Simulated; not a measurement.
# EuAg, a composed functional: a self-consistent calculation at fixed positions

Program: an electronic-structure code (development build), plane waves with its own PAW datasets. The cell is a known structure type with other elements put in, at an estimated volume. It was generated, and needn't be a real material.

## Input

Lengths are in Å, energies in eV and positions fractional. Keys for the starting density, mixing and convergence are left out.

```yaml
crystal:
  lattice:
    - [0.0, 2.814622, 2.814622]
    - [2.814622, 0.0, 2.814622]
    - [2.814622, 2.814622, 0.0]
  atoms:
    - { symbol: Eu, position: [0.0, 0.0, 0.0] }
    - { symbol: Ag, position: [0.5, 0.5, 0.5] }
kpoints:
  mp_grid: { grid: [6, 6, 6], shift: [0.0, 0.0, 0.0] }
magnetization:
  spin_polarized: false
scf:
  occupations: { method: tetrahedron }
  lower_state_search: "off"
hamiltonian:
  pseudopotentials: { kind: paw }
  xc: { exchange: rpw86, correlation: pbe }
basis:
  ecutwfc: 420
```

## Result

- Free energy: -16457.8730 eV per cell, -8228.9365 eV per atom (its zero depends on the PAW datasets)
- Valence electrons: 36
- k-points at the start of the run: 16
- Spin: not polarised

Electrons near each atom are the smooth valence density's integral over a sphere (radii in Å: Eu 1.40, Ag 1.40). The spheres may overlap, only waves up to 11 Å⁻¹ are summed, and the values aren't ionic charges.

| Atom | Electrons |
|---|---|
| Eu 1 | 14.95 |
| Ag 2 | 18.38 |

Long-wave Fourier components of the smooth valence density, as its integral over the cell times exp(-iG·r), in electrons:

| h k l | d, Å | Re | Im |
|---|---|---|---|
| 0 0 1 | 3.250 | -3.02 | 0.00 |
| 0 1 0 | 3.250 | -3.02 | 0.00 |
| 1 0 0 | 3.250 | -3.02 | 0.00 |
| 1 1 1 | 3.250 | -3.02 | 0.00 |
| 0 1 1 | 2.815 | 21.0 | 0.00 |
| 1 0 1 | 2.815 | 21.0 | 0.00 |
| 1 1 0 | 2.815 | 21.0 | 0.00 |
| 0 1 -1 | 1.990 | 14.1 | 0.00 |
| 1 0 -1 | 1.990 | 14.1 | 0.00 |
| 1 1 2 | 1.990 | 14.1 | 0.00 |
| 1 -1 0 | 1.990 | 14.1 | 0.00 |
| 1 2 1 | 1.990 | 14.1 | 0.00 |
| 2 1 1 | 1.990 | 14.1 | 0.00 |
| 0 1 2 | 1.697 | -2.05 | 0.00 |

A later search on this cell and these settings reached a state 229 meV per atom lower, so the state above isn't the ground state.
